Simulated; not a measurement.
# Nd2Co2Si2, PBE: a self-consistent calculation at fixed positions

Program: an electronic-structure code (development build), plane waves with its own PAW datasets. The cell is disordered. It was generated, and needn't be a real material.

## Input

Lengths are in Å, energies in eV and positions fractional. Keys for the starting density, mixing and convergence are left out.

```yaml
crystal:
  lattice:
    - [5.298082, -0.159555, -0.107454]
    - [0.356609, 5.130849, 0.495128]
    - [0.241002, -0.553358, 4.81859]
  atoms:
    - { symbol: Nd, position: [0.924732, 0.243802, 0.010519] }
    - { symbol: Nd, position: [0.465206, 0.743492, 0.044941] }
    - { symbol: Co, position: [0.672074, 0.461418, 0.523349] }
    - { symbol: Co, position: [0.205222, 0.438107, 0.480733] }
    - { symbol: Si, position: [0.272396, 0.978589, 0.555542] }
    - { symbol: Si, position: [0.951324, 0.742112, 0.759306] }
kpoints:
  mp_grid: { grid: [4, 4, 4], shift: [0.0, 0.0, 0.0] }
magnetization:
  spin_polarized: false
scf:
  occupations: { method: fermi_dirac }
  lower_state_search: "off"
hamiltonian:
  pseudopotentials: { kind: paw }
  xc: pbe
basis:
  ecutwfc: 420
```

## Result

- Free energy: -26182.4755 eV per cell, -4363.7459 eV per atom (its zero depends on the PAW datasets)
- Energy extrapolated to zero smearing: -26181.8772 eV per cell
- Valence electrons: 70
- k-points at the start of the run: 36
- Spin: not polarised

Electrons near each atom are the smooth valence density's integral over a sphere (radii in Å: Nd 1.40, Co 1.39, Si 1.40). The spheres may overlap, only waves up to 11 Å⁻¹ are summed, and the values aren't ionic charges.

| Atom | Electrons |
|---|---|
| Nd 1 | 11.59 |
| Nd 2 | 11.61 |
| Co 3 | 16.45 |
| Co 4 | 16.57 |
| Si 5 | 3.32 |
| Si 6 | 3.56 |

Long-wave Fourier components of the smooth valence density, as its integral over the cell times exp(-iG·r), in electrons:

| h k l | d, Å | Re | Im |
|---|---|---|---|
| 1 0 0 | 5.295 | -1.59 | -0.56 |
| 0 1 0 | 5.163 | -26.5 | -6.38 |
| 0 0 1 | 4.853 | -12.3 | 0.36 |
| 1 1 0 | 3.768 | 6.17 | -15.0 |
| 1 0 1 | 3.639 | -1.03 | 6.53 |
| 1 -1 0 | 3.629 | 0.05 | 12.3 |
| 0 1 -1 | 3.564 | 24.2 | 7.82 |
| 1 0 -1 | 3.519 | 6.13 | 2.77 |
| 0 1 1 | 3.508 | 23.8 | 8.19 |
| 1 1 1 | 2.994 | 4.00 | -10.0 |
| 1 1 -1 | 2.959 | 4.30 | -12.1 |
| 1 -1 1 | 2.955 | -1.16 | 13.2 |
| 1 -1 -1 | 2.860 | -14.0 | 10.8 |
| 2 0 0 | 2.647 | -8.32 | -8.47 |

This state isn't known to be the ground state.
